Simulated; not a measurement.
# Eu2Se8Ir2Ge2, PBE: a self-consistent calculation at fixed positions

Program: an electronic-structure code (development build), plane waves with its own PAW datasets. The cell is a known structure type with other elements put in, at an estimated volume. It was generated, and needn't be a real material.

## Input

Lengths are in Å, energies in eV and positions fractional. Keys for the starting density, mixing and convergence are left out.

```yaml
crystal:
  lattice:
    - [6.515063, 0.0, 0.0]
    - [0.0, 6.615165, 0.0]
    - [-2.613, 0.0, 8.198985]
  atoms:
    - { symbol: Eu, position: [0.7287, 0.25, 0.54747] }
    - { symbol: Eu, position: [0.2713, 0.75, 0.45253] }
    - { symbol: Se, position: [0.0993, 0.25, 0.845] }
    - { symbol: Se, position: [0.9007, 0.75, 0.155] }
    - { symbol: Se, position: [0.1298, 0.25, 0.4471] }
    - { symbol: Se, position: [0.8702, 0.75, 0.5529] }
    - { symbol: Se, position: [0.4951, 0.0018, 0.2558] }
    - { symbol: Se, position: [0.5049, 0.5018, 0.7442] }
    - { symbol: Se, position: [0.5049, 0.9982, 0.7442] }
    - { symbol: Se, position: [0.4951, 0.4982, 0.2558] }
    - { symbol: Ir, position: [0.7735, 0.25, 0.0695] }
    - { symbol: Ir, position: [0.2265, 0.75, 0.9305] }
    - { symbol: Ge, position: [0.3015, 0.25, 0.6963] }
    - { symbol: Ge, position: [0.6985, 0.75, 0.3037] }
kpoints:
  mp_grid: { grid: [3, 3, 3], shift: [0.5, 0.5, 0.5] }
magnetization:
  spin_polarized: false
scf:
  occupations: { method: fermi_dirac, width: 0.0144 }
  lower_state_search: "off"
hamiltonian:
  pseudopotentials: { kind: paw }
  xc: pbe
basis:
  ecutwfc: 420
```

## Result

- Free energy: -93725.5805 eV per cell, -6694.6843 eV per atom (its zero depends on the PAW datasets)
- Energy extrapolated to zero smearing: -93725.5564 eV per cell
- Valence electrons: 224
- k-points at the start of the run: 10
- Spin: not polarised

Electrons near each atom are the smooth valence density's integral over a sphere (radii in Å: Eu 1.40, Se 1.40, Ir 1.40, Ge 1.40). The spheres may overlap, only waves up to 11 Å⁻¹ are summed, and the values aren't ionic charges.

| Atom | Electrons |
|---|---|
| Eu 1 | 14.68 |
| Eu 2 | 14.68 |
| Se 3 | 15.17 |
| Se 4 | 15.17 |
| Se 5 | 15.29 |
| Se 6 | 15.29 |
| Se 7 | 15.26 |
| Se 8 | 15.26 |
| Se 9 | 15.26 |
| Se 10 | 15.26 |
| Ir 11 | 15.31 |
| Ir 12 | 15.31 |
| Ge 13 | 14.48 |
| Ge 14 | 14.48 |

Long-wave Fourier components of the smooth valence density, as its integral over the cell times exp(-iG·r), in electrons:

| h k l | d, Å | Re | Im |
|---|---|---|---|
| 0 0 1 | 8.199 | -23.3 | 0.00 |
| 1 0 0 | 6.207 | -21.8 | 0.00 |
| 1 0 -1 | 5.883 | -24.7 | 0.00 |
| 0 1 1 | 5.148 | 31.9 | 0.00 |
| 0 1 -1 | 5.148 | -31.9 | 0.00 |
| 1 1 0 | 4.527 | -5.53 | 0.00 |
| 1 -1 0 | 4.527 | 5.53 | 0.00 |
| 1 1 -1 | 4.396 | 13.5 | 0.00 |
| 1 -1 -1 | 4.396 | -13.5 | 0.00 |
| 1 0 1 | 4.354 | 34.6 | 0.00 |
| 0 0 2 | 4.099 | -21.6 | 0.00 |
| 1 0 -2 | 4.029 | 17.6 | 0.00 |
| 1 1 1 | 3.637 | 17.9 | 0.00 |
| 1 -1 1 | 3.637 | -17.9 | 0.00 |

This state isn't known to be the ground state.
